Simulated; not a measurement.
# Co2Ge2Ce2, PBE: a self-consistent calculation at fixed positions

Program: an electronic-structure code (development build), plane waves with its own PAW datasets. The cell is strained, with displaced atoms. It was generated, and needn't be a real material.

## Input

Lengths are in Å, energies in eV and positions fractional. Keys for the starting density, mixing and convergence are left out.

```yaml
crystal:
  lattice:
    - [4.032655, 0.024, 0.079098]
    - [0.024, 4.12444, -0.098122]
    - [0.130218, -0.161537, 6.965351]
  atoms:
    - { symbol: Co, position: [0.975916, 0.986773, 0.005658] }
    - { symbol: Co, position: [0.507118, 0.49112, 0.995402] }
    - { symbol: Ge, position: [0.015206, 0.49615, 0.820427] }
    - { symbol: Ge, position: [0.51672, 0.999297, 0.179966] }
    - { symbol: Ce, position: [0.019879, 0.485174, 0.341662] }
    - { symbol: Ce, position: [0.505758, 0.001038, 0.677836] }
kpoints:
  mp_grid: { grid: [5, 5, 3], shift: [0.0, 0.0, 0.0] }
magnetization:
  spin_polarized: false
scf:
  occupations: { method: fermi_dirac, width: 0.0937 }
  lower_state_search: "off"
hamiltonian:
  pseudopotentials: { kind: paw }
  xc: pbe
basis:
  ecutwfc: 420
```

## Result

- Free energy: -31996.4772 eV per cell, -5332.7462 eV per atom (its zero depends on the PAW datasets)
- Energy extrapolated to zero smearing: -31996.2517 eV per cell
- Valence electrons: 86
- k-points at the start of the run: 38
- Spin: not polarised

Electrons near each atom are the smooth valence density's integral over a sphere (radii in Å: Co 1.39, Ge 1.40, Ce 1.40). The spheres may overlap, only waves up to 11 Å⁻¹ are summed, and the values aren't ionic charges.

| Atom | Electrons |
|---|---|
| Co 1 | 16.96 |
| Co 2 | 16.86 |
| Ge 3 | 13.31 |
| Ge 4 | 13.36 |
| Ce 5 | 9.41 |
| Ce 6 | 9.41 |

Long-wave Fourier components of the smooth valence density, as its integral over the cell times exp(-iG·r), in electrons:

| h k l | d, Å | Re | Im |
|---|---|---|---|
| 0 0 1 | 6.956 | 33.4 | 0.48 |
| 0 1 0 | 4.121 | 0.01 | -0.56 |
| 1 0 0 | 4.030 | -0.19 | 2.29 |
| 0 1 -1 | 3.621 | 0.68 | 10.4 |
| 1 0 1 | 3.547 | 0.45 | 11.1 |
| 0 0 2 | 3.478 | 7.55 | 0.59 |
| 0 1 1 | 3.474 | 0.47 | -9.35 |
| 1 0 -1 | 3.430 | -1.86 | -5.18 |
| 1 1 0 | 2.900 | -2.96 | 5.01 |
| 1 -1 0 | 2.863 | -2.37 | 2.80 |
| 0 1 -2 | 2.722 | -1.48 | 22.6 |
| 1 -1 1 | 2.705 | 20.2 | -0.32 |
| 1 0 2 | 2.685 | 2.70 | 20.9 |
| 1 1 -1 | 2.682 | 19.0 | 3.75 |

This state isn't known to be the ground state.
